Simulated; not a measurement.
# RbDyCs2F6, r2SCAN: a self-consistent calculation at fixed positions

Program: an electronic-structure code (development build), plane waves with its own PAW datasets. The cell is strained, with displaced atoms. It was generated, and needn't be a real material.

## Input

Lengths are in Å, energies in eV and positions fractional. Keys for the starting density, mixing and convergence are left out.

```yaml
crystal:
  lattice:
    - [-0.000301, 4.923052, 4.92612]
    - [4.921048, 0.006008, 4.919812]
    - [4.936489, 4.932185, -0.009433]
  atoms:
    - { symbol: Rb, position: [0.509148, 0.497432, 0.499665] }
    - { symbol: Dy, position: [0.988119, 0.001672, 0.01221] }
    - { symbol: Cs, position: [0.261625, 0.263056, 0.243295] }
    - { symbol: Cs, position: [0.755365, 0.726921, 0.765687] }
    - { symbol: F, position: [0.779713, 0.218443, 0.215596] }
    - { symbol: F, position: [0.221063, 0.790371, 0.216362] }
    - { symbol: F, position: [0.203465, 0.78576, 0.788656] }
    - { symbol: F, position: [0.784136, 0.229981, 0.768787] }
    - { symbol: F, position: [0.233165, 0.220859, 0.773233] }
    - { symbol: F, position: [0.781465, 0.795903, 0.215751] }
kpoints:
  mp_grid: { grid: [3, 3, 3], shift: [0.0, 0.5, 0.5] }
magnetization:
  spin_polarized: false
scf:
  occupations: { method: methfessel_paxton, width: 0.0267 }
hamiltonian:
  pseudopotentials: { kind: paw }
  xc: r2scan
basis:
  ecutwfc: 500
```

## Result

- Free energy: -30138.5227 eV per cell, -3013.8523 eV per atom (its zero depends on the PAW datasets)
- Energy extrapolated to zero smearing: -30138.5205 eV per cell
- Valence electrons: 89
- k-points at the start of the run: 14
- Spin: not polarised

Electrons near each atom are the smooth valence density's integral over a sphere (radii in Å: Rb 1.40, Dy 1.40, Cs 1.40, F 0.96). The spheres may overlap, only waves up to 11 Å⁻¹ are summed, and the values aren't ionic charges.

| Atom | Electrons |
|---|---|
| Rb 1 | 7.49 |
| Dy 2 | 18.11 |
| Cs 3 | 6.67 |
| Cs 4 | 6.67 |
| F 5 | 6.75 |
| F 6 | 6.73 |
| F 7 | 6.73 |
| F 8 | 6.73 |
| F 9 | 6.71 |
| F 10 | 6.77 |

Long-wave Fourier components of the smooth valence density, as its integral over the cell times exp(-iG·r), in electrons:

| h k l | d, Å | Re | Im |
|---|---|---|---|
| 0 0 1 | 5.702 | 18.4 | -1.09 |
| 1 0 0 | 5.688 | 17.5 | 1.62 |
| 1 1 1 | 5.688 | 18.5 | -0.19 |
| 0 1 0 | 5.679 | 17.0 | -0.73 |
| 0 1 1 | 4.929 | 25.6 | -1.46 |
| 1 1 0 | 4.928 | 25.4 | 1.66 |
| 1 0 1 | 4.925 | 25.2 | 0.54 |
| 1 0 -1 | 3.490 | 16.4 | 1.02 |
| 1 1 2 | 3.489 | 16.3 | -2.66 |
| 0 1 -1 | 3.484 | 16.3 | 3.62 |
| 2 1 1 | 3.482 | 16.0 | 2.32 |
| 1 2 1 | 3.479 | 16.6 | -0.65 |
| 1 -1 0 | 3.478 | 16.5 | -1.01 |
| 0 1 2 | 2.977 | 4.07 | -1.79 |

This state isn't known to be the ground state.
